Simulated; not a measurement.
# TiAg2O2, PBE +U with spin-orbit coupling: a self-consistent calculation at fixed positions

Program: an electronic-structure code (development build), plane waves with its own PAW datasets. The cell is a known structure type with other elements put in, at an estimated volume. It was generated, and needn't be a real material.

## Input

Lengths are in Å, energies in eV and positions fractional. Keys for the starting density, mixing and convergence are left out.

```yaml
crystal:
  lattice:
    - [2.995766, 0.0, 0.0]
    - [-1.497883, 2.594412, 0.0]
    - [-1.497883, 0.864804, 8.220147]
  atoms:
    - { symbol: Ti, position: [0.0, 0.0, 0.0], spin: 1, spin_axis: [-0.17832, 0.10295, 0.97857] }
    - { symbol: Ag, position: [0.21395, 0.78605, 0.64185] }
    - { symbol: Ag, position: [0.78605, 0.21395, 0.35815] }
    - { symbol: O, position: [0.37589, 0.62411, 0.12767] }
    - { symbol: O, position: [0.62411, 0.37589, 0.87233] }
kpoints:
  mp_grid: { grid: [7, 7, 3], shift: [0.0, 0.0, 0.0] }
magnetization:
  noncollinear: true
  spin_orbit: true
scf:
  occupations: { method: gaussian, width: 0.0143 }
hamiltonian:
  pseudopotentials: { kind: paw_fr }
  xc: pbe
  hubbard:
    projectors: all-electron-ortho-atomic
    sites: [{ species: Ti, l: d, u_eff: 4.19 }]
basis:
  ecutwfc: 420
```

## Result

- Free energy: -18819.4132 eV per cell, -3763.8826 eV per atom (its zero depends on the PAW datasets)
- Energy extrapolated to zero smearing: -18819.4132 eV per cell
- Valence electrons: 62
- k-points at the start of the run: 74
- Spin: spinor wavefunctions
- Total spin moment of the cell: about (-0.2, 0.1, 0.7) μB

Electrons near each atom are the smooth valence density's integral over a sphere (radii in Å: Ti 1.40, Ag 1.40, O 0.95). The spheres may overlap, only waves up to 11 Å⁻¹ are summed, and the values aren't ionic charges. The spin moments are the program's own, under a smooth weight round each atom that overlaps its neighbours', so an atom can show some of a neighbour's spin and they needn't add up to the total.

| Atom | Electrons | Spin moment (x, y, z), μB |
|---|---|---|
| Ti 1 | 11.68 | -0.15, 0.09, 0.64 |
| Ag 2 | 17.99 | 0.00, 0.00, -0.01 |
| Ag 3 | 17.99 | 0.00, 0.00, -0.01 |
| O 4 | 5.77 | -0.02, 0.01, 0.07 |
| O 5 | 5.77 | -0.02, 0.01, 0.07 |

Eigenvalues of the Hubbard occupation matrices (spin and orbital together):

- Ti 1 3d: 0.08 0.10 0.10 0.12 0.12 0.23 0.23 0.25 0.25 0.84

Long-wave Fourier components of the smooth valence density, as its integral over the cell times exp(-iG·r), in electrons:

| h k l | d, Å | Re | Im |
|---|---|---|---|
| 0 0 1 | 8.220 | -3.46 | 0.00 |
| 0 0 2 | 4.110 | 2.24 | 0.00 |
| 0 0 3 | 2.740 | 21.4 | 0.00 |
| 0 1 0 | 2.580 | 5.70 | 0.00 |
| 1 0 0 | 2.580 | 5.70 | 0.00 |
| 1 -1 -1 | 2.580 | 5.70 | 0.00 |
| 0 1 1 | 2.539 | -13.4 | 0.00 |
| 1 0 -1 | 2.539 | -13.4 | 0.00 |
| 1 -1 0 | 2.539 | -13.4 | 0.00 |
| 0 1 -1 | 2.391 | 11.2 | 0.00 |
| 1 0 1 | 2.391 | 11.2 | 0.00 |
| 1 -1 -2 | 2.391 | 11.2 | 0.00 |
| 0 1 2 | 2.296 | 28.9 | 0.00 |
| 1 0 -2 | 2.296 | 28.9 | 0.00 |

This state isn't known to be the ground state.
